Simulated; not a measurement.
# HCl, LC-ωPBE: a self-consistent calculation at fixed positions

Program: an electronic-structure code (development build), plane waves with its own PAW datasets. The cell is a known structure type with other elements put in, at an estimated volume. It was generated, and needn't be a real material.

## Input

Lengths are in Å, energies in eV and positions fractional. Keys for the starting density, mixing and convergence are left out.

```yaml
crystal:
  lattice:
    - [-2.634166, 2.674473, 0.0]
    - [2.634166, 0.0, 2.875059]
    - [2.634166, 2.674473, 0.0]
  atoms:
    - { symbol: H, position: [0.0, 0.0, 0.0] }
    - { symbol: Cl, position: [0.5, 0.0, 0.5] }
kpoints:
  mp_grid: { grid: [3, 4, 3], shift: [0, 0, 0] }
magnetization:
  spin_polarized: false
scf:
  occupations: { method: fermi_dirac }
hamiltonian:
  pseudopotentials: { kind: paw }
  xc: lc_wpbe
basis:
  ecutwfc: 420
```

## Result

The hybrid ran on the mesh above. Its free energy and density were then corrected to a 6×6×6 mesh, by adding the change that a PBE run showed between the two meshes.

- Free energy: -1093.8886 eV per cell, -546.9443 eV per atom (its zero depends on the PAW datasets)
- Valence electrons: 8
- k-points at the start of the run: 14
- Spin: not polarised

Electrons near each atom are the smooth valence density's integral over a sphere (radii in Å: H 0.66, Cl 1.28). The spheres may overlap, only waves up to 11 Å⁻¹ are summed, and the values aren't ionic charges.

| Atom | Electrons |
|---|---|
| H 1 | 0.17 |
| Cl 2 | 6.06 |

Long-wave Fourier components of the smooth valence density, as its integral over the cell times exp(-iG·r), in electrons:

| h k l | d, Å | Re | Im |
|---|---|---|---|
| 0 0 1 | 3.143 | -3.44 | 0.00 |
| 0 1 1 | 3.143 | -3.44 | 0.00 |
| 1 0 0 | 3.143 | -3.44 | 0.00 |
| 1 -1 0 | 3.143 | -3.44 | 0.00 |
| 0 1 0 | 2.875 | 3.46 | 0.00 |
| 1 0 1 | 2.675 | 3.06 | 0.00 |
| 1 -1 -1 | 2.634 | 2.98 | 0.00 |
| 1 1 1 | 1.958 | 1.34 | 0.00 |
| 1 -1 1 | 1.958 | 1.34 | 0.00 |
| 1 0 -1 | 1.942 | 1.31 | 0.00 |
| 1 -2 -1 | 1.942 | 1.31 | 0.00 |
| 0 1 2 | 1.877 | 1.14 | 0.00 |
| 2 -1 0 | 1.877 | 1.14 | 0.00 |
| 0 1 -1 | 1.707 | -0.56 | 0.00 |

This state isn't known to be the ground state.
